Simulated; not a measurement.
# Sm6Ge10, PBE: a self-consistent calculation at fixed positions

Program: an electronic-structure code (development build), plane waves with its own PAW datasets. The cell matches entry 4332825 of the Crystallography Open Database, at 1.001 times its volume per atom.

## Input

Lengths are in Å, energies in eV and positions fractional. Keys for the starting density, mixing and convergence are left out.

```yaml
crystal:
  lattice:
    - [6.927015, 0.0, 0.0]
    - [-3.463507, 5.998974, 0.0]
    - [0.0, 0.0, 8.494942]
  atoms:
    - { symbol: Sm, position: [0.3313, 0.0, 0.0] }
    - { symbol: Sm, position: [0.6687, 0.6687, 0.5] }
    - { symbol: Sm, position: [0.0, 0.3313, 0.0] }
    - { symbol: Sm, position: [0.3313, 0.0, 0.5] }
    - { symbol: Sm, position: [0.6687, 0.6687, 0.0] }
    - { symbol: Sm, position: [0.0, 0.3313, 0.5] }
    - { symbol: Ge, position: [0.3946, 0.3318, 0.25] }
    - { symbol: Ge, position: [0.9372, 0.6054, 0.25] }
    - { symbol: Ge, position: [0.6682, 0.0628, 0.25] }
    - { symbol: Ge, position: [0.3318, 0.3946, 0.75] }
    - { symbol: Ge, position: [0.6054, 0.9372, 0.75] }
    - { symbol: Ge, position: [0.0628, 0.6682, 0.75] }
    - { symbol: Ge, position: [0.3333, 0.6667, 0.25] }
    - { symbol: Ge, position: [0.6667, 0.3333, 0.75] }
    - { symbol: Ge, position: [0.0, 0.0, 0.25] }
    - { symbol: Ge, position: [0.0, 0.0, 0.75] }
kpoints:
  mp_grid: { grid: [3, 3, 2], shift: [0.0, 0.0, 0.5] }
magnetization:
  spin_polarized: false
scf:
  occupations: { method: fermi_dirac }
  lower_state_search: "off"
hamiltonian:
  pseudopotentials: { kind: paw }
  xc: pbe
basis:
  ecutwfc: 420
```

## Result

- Free energy: -92401.4013 eV per cell, -5775.0876 eV per atom (its zero depends on the PAW datasets)
- Energy extrapolated to zero smearing: -92399.1042 eV per cell
- Valence electrons: 236
- k-points at the start of the run: 4
- Spin: not polarised

Electrons near each atom are the smooth valence density's integral over a sphere (radii in Å: Sm 1.40, Ge 1.40). The spheres may overlap, only waves up to 11 Å⁻¹ are summed, and the values aren't ionic charges.

| Atom | Electrons |
|---|---|
| Sm 1 | 13.73 |
| Sm 2 | 13.73 |
| Sm 3 | 13.73 |
| Sm 4 | 13.73 |
| Sm 5 | 13.73 |
| Sm 6 | 13.73 |
| Ge 7 | 13.02 |
| Ge 8 | 13.02 |
| Ge 9 | 13.02 |
| Ge 10 | 13.02 |
| Ge 11 | 13.02 |
| Ge 12 | 13.02 |
| Ge 13 | 13.06 |
| Ge 14 | 13.06 |
| Ge 15 | 13.11 |
| Ge 16 | 13.11 |

Long-wave Fourier components of the smooth valence density, as its integral over the cell times exp(-iG·r), in electrons:

| h k l | d, Å | Re | Im |
|---|---|---|---|
| 0 1 0 | 5.999 | 4.15 | 0.00 |
| 1 0 0 | 5.999 | 4.15 | 0.00 |
| 1 -1 0 | 5.999 | 4.14 | 0.00 |
| 0 1 1 | 4.900 | 5.34 | 0.00 |
| 0 1 -1 | 4.900 | -5.34 | 0.00 |
| 1 0 1 | 4.900 | -5.34 | 0.00 |
| 1 0 -1 | 4.900 | 5.34 | 0.00 |
| 1 -1 1 | 4.900 | 5.33 | 0.00 |
| 1 -1 -1 | 4.900 | -5.33 | 0.00 |
| 0 0 2 | 4.247 | -45.6 | 0.00 |
| 0 1 2 | 3.466 | -2.52 | 0.00 |
| 0 1 -2 | 3.466 | -2.52 | 0.00 |
| 1 0 2 | 3.466 | -2.52 | 0.00 |
| 1 0 -2 | 3.466 | -2.52 | 0.00 |

This state isn't known to be the ground state.
